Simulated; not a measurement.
# Ta3Ge6, PBE: a self-consistent calculation at fixed positions

Program: an electronic-structure code (development build), plane waves with its own PAW datasets. The cell is strained, with displaced atoms. It was generated, and needn't be a real material.

## Input

Lengths are in Å, energies in eV and positions fractional. Keys for the starting density, mixing and convergence are left out.

```yaml
crystal:
  lattice:
    - [2.475028, 4.454549, 0.056058]
    - [-2.545426, 4.495194, 0.050685]
    - [0.008289, 0.09509, 7.781546]
  atoms:
    - { symbol: Ta, position: [0.516281, 0.497308, 0.503543] }
    - { symbol: Ta, position: [0.522632, 0.984259, 0.836454] }
    - { symbol: Ta, position: [0.994973, 0.50886, 0.169051] }
    - { symbol: Ge, position: [0.163401, 0.172533, 0.507114] }
    - { symbol: Ge, position: [0.851329, 0.338024, 0.825675] }
    - { symbol: Ge, position: [0.669822, 0.1584, 0.161942] }
    - { symbol: Ge, position: [0.83557, 0.836807, 0.496932] }
    - { symbol: Ge, position: [0.16985, 0.66506, 0.846225] }
    - { symbol: Ge, position: [0.332356, 0.84112, 0.166342] }
kpoints:
  mp_grid: { grid: [4, 4, 3], shift: [0.0, 0.0, 0.0] }
magnetization:
  spin_polarized: false
scf:
  occupations: { method: fermi_dirac }
  lower_state_search: "off"
hamiltonian:
  pseudopotentials: { kind: paw }
  xc: pbe
basis:
  ecutwfc: 420
```

## Result

- Free energy: -55566.0318 eV per cell, -6174.0035 eV per atom (its zero depends on the PAW datasets)
- Energy extrapolated to zero smearing: -55565.9424 eV per cell
- Valence electrons: 123
- k-points at the start of the run: 26
- Spin: not polarised

Electrons near each atom are the smooth valence density's integral over a sphere (radii in Å: Ta 1.40, Ge 1.40). The spheres may overlap, only waves up to 11 Å⁻¹ are summed, and the values aren't ionic charges.

| Atom | Electrons |
|---|---|
| Ta 1 | 10.89 |
| Ta 2 | 10.90 |
| Ta 3 | 10.89 |
| Ge 4 | 12.85 |
| Ge 5 | 12.86 |
| Ge 6 | 12.83 |
| Ge 7 | 12.86 |
| Ge 8 | 12.84 |
| Ge 9 | 12.83 |

Long-wave Fourier components of the smooth valence density, as its integral over the cell times exp(-iG·r), in electrons:

| h k l | d, Å | Re | Im |
|---|---|---|---|
| 0 0 1 | 7.780 | 0.76 | 0.34 |
| 1 1 0 | 4.473 | 0.35 | -0.71 |
| 0 1 0 | 4.408 | 2.78 | 1.09 |
| 1 0 0 | 4.348 | 4.00 | 1.83 |
| 1 1 1 | 3.919 | 5.84 | 1.25 |
| 0 0 2 | 3.890 | 1.34 | -0.78 |
| 0 1 1 | 3.852 | -0.93 | -3.57 |
| 1 1 -1 | 3.838 | 2.79 | 2.01 |
| 0 1 -1 | 3.819 | -2.92 | 7.59 |
| 1 0 1 | 3.818 | -2.93 | 3.65 |
| 1 0 -1 | 3.773 | -2.54 | -6.31 |
| 1 1 2 | 2.971 | -6.15 | 1.51 |
| 0 1 2 | 2.931 | 0.59 | -6.13 |
| 1 0 2 | 2.919 | 2.79 | 5.30 |

This state isn't known to be the ground state.
